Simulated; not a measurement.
# Bi3Pt3, PBE with spin-orbit coupling: a self-consistent calculation at fixed positions

Program: an electronic-structure code (development build), plane waves with its own PAW datasets. The cell is a known structure type with other elements put in, at an estimated volume, with no exact symmetry. It was generated, and needn't be a real material.

## Input

Lengths are in Å, energies in eV and positions fractional. Keys for the starting density, mixing and convergence are left out.

```yaml
crystal:
  lattice:
    - [2.90057265, 4.864052, -0.0109365]
    - [-2.88012641, 4.85224765, -0.00915305]
    - [-0.00147554, -0.00960018, 4.68626117]
  atoms:
    - { symbol: Bi, position: [0.527219, 0.479627, 0.982665] }
    - { symbol: Bi, position: [0.485596, 0.989276, 0.044952] }
    - { symbol: Bi, position: [0.969518, 0.538629, 0.027349] }
    - { symbol: Pt, position: [0.996221, 0.981153, 0.925003] }
    - { symbol: Pt, position: [0.313477, 0.359796, 0.495036] }
    - { symbol: Pt, position: [0.698243, 0.650215, 0.488553] }
kpoints:
  mp_grid: { grid: [4, 4, 4], shift: [0.0, 0.5, 0.5] }
magnetization:
  noncollinear: true
  spin_orbit: true
scf:
  occupations: { method: cold, width: 0.015 }
hamiltonian:
  pseudopotentials: { kind: paw_fr }
  xc: pbe
basis:
  ecutwfc: 420
```

## Result

- Free energy: -74981.2526 eV per cell, -12496.8754 eV per atom (its zero depends on the PAW datasets)
- Energy extrapolated to zero smearing: -74981.2526 eV per cell
- Valence electrons: 99
- k-points at the start of the run: 32
- Spin: spinor wavefunctions, with every site's spin moment under 0.01 μB

Electrons near each atom are the smooth valence density's integral over a sphere (radii in Å: Bi 1.40, Pt 1.40). The spheres may overlap, only waves up to 11 Å⁻¹ are summed, and the values aren't ionic charges.

| Atom | Electrons |
|---|---|
| Bi 1 | 13.20 |
| Bi 2 | 13.18 |
| Bi 3 | 13.32 |
| Pt 4 | 16.98 |
| Pt 5 | 16.93 |
| Pt 6 | 17.08 |

Long-wave Fourier components of the smooth valence density, as its integral over the cell times exp(-iG·r), in electrons:

| h k l | d, Å | Re | Im |
|---|---|---|---|
| 1 0 0 | 4.977 | -7.09 | 3.84 |
| 0 1 0 | 4.959 | -14.4 | 4.38 |
| 1 1 0 | 4.858 | -11.9 | 1.47 |
| 0 0 1 | 4.686 | 16.6 | 1.21 |
| 1 0 -1 | 3.416 | 10.4 | -3.53 |
| 0 1 -1 | 3.409 | 16.2 | -1.83 |
| 1 0 1 | 3.407 | 10.9 | 8.28 |
| 0 1 1 | 3.403 | 17.1 | 6.63 |
| 1 1 -1 | 3.380 | 16.2 | -11.6 |
| 1 1 1 | 3.366 | 13.3 | 10.3 |
| 1 -1 0 | 2.890 | 23.3 | -6.70 |
| 2 1 0 | 2.830 | 22.8 | 1.93 |
| 1 2 0 | 2.821 | 22.7 | -3.72 |
| 2 0 0 | 2.489 | 13.5 | 2.78 |

This state isn't known to be the ground state.
